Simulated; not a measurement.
# V2O2Cl2, PBE +U: a self-consistent calculation at fixed positions

Program: an electronic-structure code (development build), plane waves with its own PAW datasets. The cell is a slab in vacuum. It was generated, and needn't be a real material.

## Input

Lengths are in Å, energies in eV and positions fractional. Keys for the starting density, mixing and convergence are left out.

```yaml
crystal:
  lattice:
    - [7.745542, 0.0, 0.0]
    - [-0.060316, -3.524883, 0.0]
    - [0.0, 0.0, 18.9177969]
  atoms:
    - { symbol: V, position: [0.078257, 0.514605, 0.44931236], spin: 2.0 }
    - { symbol: V, position: [0.942926, 0.007855, 0.54665255], spin: 2.0 }
    - { symbol: O, position: [0.946222, 0.008672, 0.45260905] }
    - { symbol: O, position: [0.065289, 0.492829, 0.5452158] }
    - { symbol: Cl, position: [0.317213, 0.992024, 0.45060979] }
    - { symbol: Cl, position: [0.71455, 0.473864, 0.55068764] }
kpoints:
  mp_grid: { grid: [3, 5, 1], shift: [0.0, 0.5, 0.0] }
magnetization:
  spin_polarized: true
scf:
  occupations: { method: fermi_dirac }
  lower_state_search: full
hamiltonian:
  pseudopotentials: { kind: paw }
  xc: pbe
  hubbard:
    projectors: all-electron-ortho-atomic
    sites: [{ species: V, l: d, u: 6.7, j: 0.91 }]
efield:
  axis: 3
  dipole_correction: true
basis:
  ecutwfc: 420
```

## Result

- Free energy: -9115.9251 eV per cell, -1519.3208 eV per atom (its zero depends on the PAW datasets)
- Energy extrapolated to zero smearing: -9115.9251 eV per cell
- Valence electrons: 52
- k-points at the start of the run: 8
- Spin: collinear
- Total spin moment of the cell: about 0.0 μB

Electrons near each atom are the smooth valence density's integral over a sphere (radii in Å: V 1.40, O 0.95, Cl 1.28). The spheres may overlap, only waves up to 11 Å⁻¹ are summed, and the values aren't ionic charges. The spin moments are the program's own, from other spheres that don't overlap.

| Atom | Electrons | Spin moment, μB |
|---|---|---|
| V 1 | 12.41 | -1.36 |
| V 2 | 12.67 | 1.33 |
| O 3 | 5.79 | 0.00 |
| O 4 | 5.79 | 0.00 |
| Cl 5 | 6.22 | 0.00 |
| Cl 6 | 6.25 | 0.00 |

Long-wave Fourier components of the smooth valence density, as its integral over the cell times exp(-iG·r), in electrons:

| h k l | d, Å | Re | Im |
|---|---|---|---|
| 0 0 1 | 18.918 | -49.0 | -0.32 |
| 0 0 2 | 9.459 | 40.5 | 0.54 |
| 1 0 0 | 7.744 | 28.0 | -1.38 |
| 1 0 1 | 7.167 | -31.8 | 1.49 |
| 1 0 -1 | 7.167 | -21.2 | 1.12 |
| 0 0 3 | 6.306 | -28.4 | -0.59 |
| 1 0 2 | 5.992 | 32.0 | -1.45 |
| 1 0 -2 | 5.992 | 12.9 | -0.70 |
| 1 0 3 | 4.890 | -28.4 | 1.31 |
| 1 0 -3 | 4.890 | -4.25 | 0.14 |
| 0 0 4 | 4.729 | 14.8 | 0.43 |
| 1 0 4 | 4.036 | 21.9 | -1.13 |
| 1 0 -4 | 4.036 | -3.48 | 0.49 |
| 2 0 0 | 3.872 | 12.4 | -0.68 |

This state isn't known to be the ground state.
